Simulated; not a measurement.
# MoEuCl3, PBE +U: a self-consistent calculation at fixed positions

Program: an electronic-structure code (development build), plane waves with its own PAW datasets. The cell is a known structure type with other elements put in, at an estimated volume. It was generated, and needn't be a real material.

## Input

Lengths are in Å, energies in eV and positions fractional. Keys for the starting density, mixing and convergence are left out.

```yaml
crystal:
  lattice:
    - [5.2255604, 0.0, 0.0]
    - [0.0, 5.2255604, 0.0]
    - [0.0, 0.0, 5.2545499]
  atoms:
    - { symbol: Mo, position: [0.0, 0.0, 0.0], spin: 1.0 }
    - { symbol: Eu, position: [0.5, 0.5, 0.512], spin: 3.5 }
    - { symbol: Cl, position: [0.5, 0.5, 0.974] }
    - { symbol: Cl, position: [0.0, 0.5, 0.5] }
    - { symbol: Cl, position: [0.5, 0.0, 0.5] }
kpoints:
  mp_grid: { grid: [4, 4, 4], shift: [0.5, 0.5, 0.0] }
magnetization:
  spin_polarized: true
scf:
  occupations: { method: fermi_dirac }
hamiltonian:
  pseudopotentials: { kind: paw }
  xc: pbe
  hubbard:
    projectors: all-electron-ortho-atomic
    sites: [{ species: Eu, l: f, u_eff: 6.23 }]
basis:
  ecutwfc: 420
```

## Result

- Free energy: -16962.8611 eV per cell, -3392.5722 eV per atom (its zero depends on the PAW datasets)
- Energy extrapolated to zero smearing: -16962.8413 eV per cell
- Valence electrons: 52
- k-points at the start of the run: 32 (the crystal's symmetry wasn't imposed)
- Spin: collinear
- Total spin moment of the cell: about 1.9 μB

Electrons near each atom are the smooth valence density's integral over a sphere (radii in Å: Mo 1.40, Eu 1.40, Cl 1.28). The spheres may overlap, only waves up to 11 Å⁻¹ are summed, and the values aren't ionic charges. The spin moments are the program's own, from other spheres that don't overlap.

| Atom | Electrons | Spin moment, μB |
|---|---|---|
| Mo 1 | 12.14 | -4.54 |
| Eu 2 | 15.12 | 6.64 |
| Cl 3 | 6.31 | -0.03 |
| Cl 4 | 6.29 | -0.03 |
| Cl 5 | 6.29 | -0.03 |

Eigenvalues of the Hubbard occupation matrices (spin up; spin down):

- Eu 2 4f: 0.95 0.98 0.98 0.99 0.99 0.99 0.99; 0.00 0.00 0.00 0.00 0.01 0.01 0.01

Long-wave Fourier components of the smooth valence density, as its integral over the cell times exp(-iG·r), in electrons:

| h k l | d, Å | Re | Im |
|---|---|---|---|
| 0 0 1 | 5.255 | -8.26 | 1.97 |
| 0 1 0 | 5.226 | -8.19 | 0.00 |
| 1 0 0 | 5.226 | -8.19 | 0.00 |
| 0 1 1 | 3.705 | 16.3 | -1.62 |
| 0 1 -1 | 3.705 | 16.2 | 1.62 |
| 1 0 1 | 3.705 | 16.3 | -1.62 |
| 1 0 -1 | 3.705 | 16.3 | 1.62 |
| 1 1 0 | 3.695 | 16.2 | 0.00 |
| 1 -1 0 | 3.695 | 16.2 | 0.00 |
| 1 1 1 | 3.022 | 8.69 | 1.34 |
| 1 1 -1 | 3.022 | 8.69 | -1.34 |
| 1 -1 1 | 3.022 | 8.69 | 1.34 |
| 1 -1 -1 | 3.022 | 8.69 | -1.34 |
| 0 0 2 | 2.627 | 23.8 | -0.35 |

This state isn't known to be the ground state.
